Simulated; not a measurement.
# B8Ag4, a composed functional: a self-consistent calculation at fixed positions

Program: an electronic-structure code (development build), plane waves with its own PAW datasets. The cell is strained, with displaced atoms. It was generated, and needn't be a real material.

## Input

Lengths are in Å, energies in eV and positions fractional. Keys for the starting density, mixing and convergence are left out.

```yaml
crystal:
  lattice:
    - [1.542303, 2.667052, -3.333925]
    - [-3.088828, 5.329977, -0.005265]
    - [3.074485, -0.011564, 3.319966]
  atoms:
    - { symbol: B, position: [0.421873, 0.139072, 0.936522] }
    - { symbol: B, position: [0.40138, 0.631627, 0.921937] }
    - { symbol: B, position: [0.940021, 0.368001, 0.399731] }
    - { symbol: B, position: [0.945598, 0.871723, 0.399546] }
    - { symbol: B, position: [0.097876, 0.122319, 0.608963] }
    - { symbol: B, position: [0.091232, 0.61389, 0.602993] }
    - { symbol: B, position: [0.598508, 0.374658, 0.08272] }
    - { symbol: B, position: [0.57678, 0.89872, 0.085323] }
    - { symbol: Ag, position: [0.008835, 0.978617, 0.994547] }
    - { symbol: Ag, position: [0.967493, 0.500601, 0.967752] }
    - { symbol: Ag, position: [0.496463, 0.265757, 0.500931] }
    - { symbol: Ag, position: [0.488459, 0.756825, 0.513904] }
kpoints:
  mp_grid: { grid: [4, 3, 4], shift: [0.0, 0.5, 0.5] }
magnetization:
  spin_polarized: false
scf:
  occupations: { method: cold, width: 0.1318 }
  lower_state_search: "off"
hamiltonian:
  pseudopotentials: { kind: paw }
  xc:
    exchange: { pbe: { weight: 1.0, kappa: 0.839, mu: 0.1799 } }
    correlation: pbe
basis:
  ecutwfc: 420
```

## Result

- Free energy: -31465.5881 eV per cell, -2622.1323 eV per atom (its zero depends on the PAW datasets)
- Energy extrapolated to zero smearing: -31465.5821 eV per cell
- Valence electrons: 100
- k-points at the start of the run: 24
- Spin: not polarised

Electrons near each atom are the smooth valence density's integral over a sphere (radii in Å: B 1.15, Ag 1.40). The spheres may overlap, only waves up to 11 Å⁻¹ are summed, and the values aren't ionic charges.

| Atom | Electrons |
|---|---|
| B 1 | 3.40 |
| B 2 | 3.30 |
| B 3 | 3.24 |
| B 4 | 3.15 |
| B 5 | 3.24 |
| B 6 | 3.34 |
| B 7 | 3.27 |
| B 8 | 3.23 |
| Ag 9 | 18.52 |
| Ag 10 | 18.50 |
| Ag 11 | 18.47 |
| Ag 12 | 18.44 |

Long-wave Fourier components of the smooth valence density, as its integral over the cell times exp(-iG·r), in electrons:

| h k l | d, Å | Re | Im |
|---|---|---|---|
| 0 1 0 | 5.586 | -0.98 | 1.86 |
| 1 0 0 | 4.168 | -0.07 | -0.07 |
| 0 0 1 | 4.147 | 0.45 | 4.78 |
| 0 1 -1 | 3.859 | 2.58 | 4.40 |
| 1 1 0 | 3.856 | 1.80 | -1.52 |
| 1 1 -1 | 3.602 | -2.55 | 0.92 |
| 1 0 -1 | 3.326 | 40.5 | 1.69 |
| 1 -1 0 | 2.989 | -0.42 | -5.08 |
| 0 1 1 | 2.972 | -0.18 | -0.74 |
| 1 2 -1 | 2.797 | -1.31 | 3.31 |
| 0 2 0 | 2.793 | 0.03 | 6.38 |
| 0 2 -1 | 2.670 | 40.2 | -2.00 |
| 1 0 1 | 2.663 | 40.7 | 4.68 |
| 1 2 0 | 2.663 | 40.7 | 2.94 |

This state isn't known to be the ground state.
